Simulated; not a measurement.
# H2PtS2, a composed functional: a self-consistent calculation at fixed positions

Program: an electronic-structure code (development build), plane waves with its own PAW datasets. The cell is a known structure type with other elements put in, then strained and with its atoms displaced. It was generated, and needn't be a real material.

## Input

Lengths are in Å, energies in eV and positions fractional. Keys for the starting density, mixing and convergence are left out.

```yaml
crystal:
  lattice:
    - [0.031465, -0.077169, 2.816647]
    - [3.675791, -2.984018, 1.52548]
    - [3.583205, 2.903127, -1.443356]
  atoms:
    - { symbol: H, position: [0.5186, 0.670296, 0.713027] }
    - { symbol: H, position: [0.483972, 0.321462, 0.296273] }
    - { symbol: Pt, position: [0.98623, 0.011977, 0.993062] }
    - { symbol: S, position: [0.737668, 0.765713, 0.240059] }
    - { symbol: S, position: [0.306802, 0.208193, 0.788788] }
kpoints:
  mp_grid: { grid: [4, 2, 2], shift: [0, 0, 0] }
magnetization:
  spin_polarized: false
scf:
  occupations: { method: fermi_dirac }
hamiltonian:
  pseudopotentials: { kind: paw }
  xc:
    exchange: hjs_pbesol
    correlation: pbesol
    exx: { coeff: 0.161, omega: 0.272 }
basis:
  ecutwfc: 420
```

## Result

The hybrid ran on the mesh above. Its free energy and density were then corrected to a 7×4×4 mesh, by adding the change that a PBEsol run showed between the two meshes.

- Free energy: -14202.9263 eV per cell, -2840.5853 eV per atom (its zero depends on the PAW datasets)
- Valence electrons: 32
- k-points at the start of the run: 12
- Spin: not polarised

Electrons near each atom are the smooth valence density's integral over a sphere (radii in Å: H 0.66, Pt 1.40, S 1.32). The spheres may overlap, only waves up to 11 Å⁻¹ are summed, and the values aren't ionic charges.

| Atom | Electrons |
|---|---|
| H 1 | 0.45 |
| H 2 | 0.45 |
| Pt 3 | 19.35 |
| S 4 | 6.35 |
| S 5 | 7.81 |

Long-wave Fourier components of the smooth valence density, as its integral over the cell times exp(-iG·r), in electrons:

| h k l | d, Å | Re | Im |
|---|---|---|---|
| 0 1 0 | 4.579 | 14.9 | -0.95 |
| 0 0 1 | 4.487 | 14.9 | 0.50 |
| 0 1 1 | 3.628 | 18.2 | -0.45 |
| 0 1 -1 | 2.901 | 7.05 | -2.04 |
| 1 1 0 | 2.642 | 5.82 | 0.37 |
| 1 0 -1 | 2.604 | 5.79 | 0.62 |
| 1 1 -1 | 2.586 | 7.87 | -0.37 |
| 1 0 0 | 2.480 | 7.11 | 0.93 |
| 0 2 0 | 2.289 | 4.82 | -1.70 |
| 0 2 1 | 2.249 | 9.09 | -0.83 |
| 0 0 2 | 2.243 | 4.55 | 1.23 |
| 0 1 2 | 2.216 | 8.64 | 0.11 |
| 1 2 0 | 2.135 | 7.27 | -0.42 |
| 1 0 -2 | 2.077 | 7.19 | 0.04 |

This state isn't known to be the ground state.
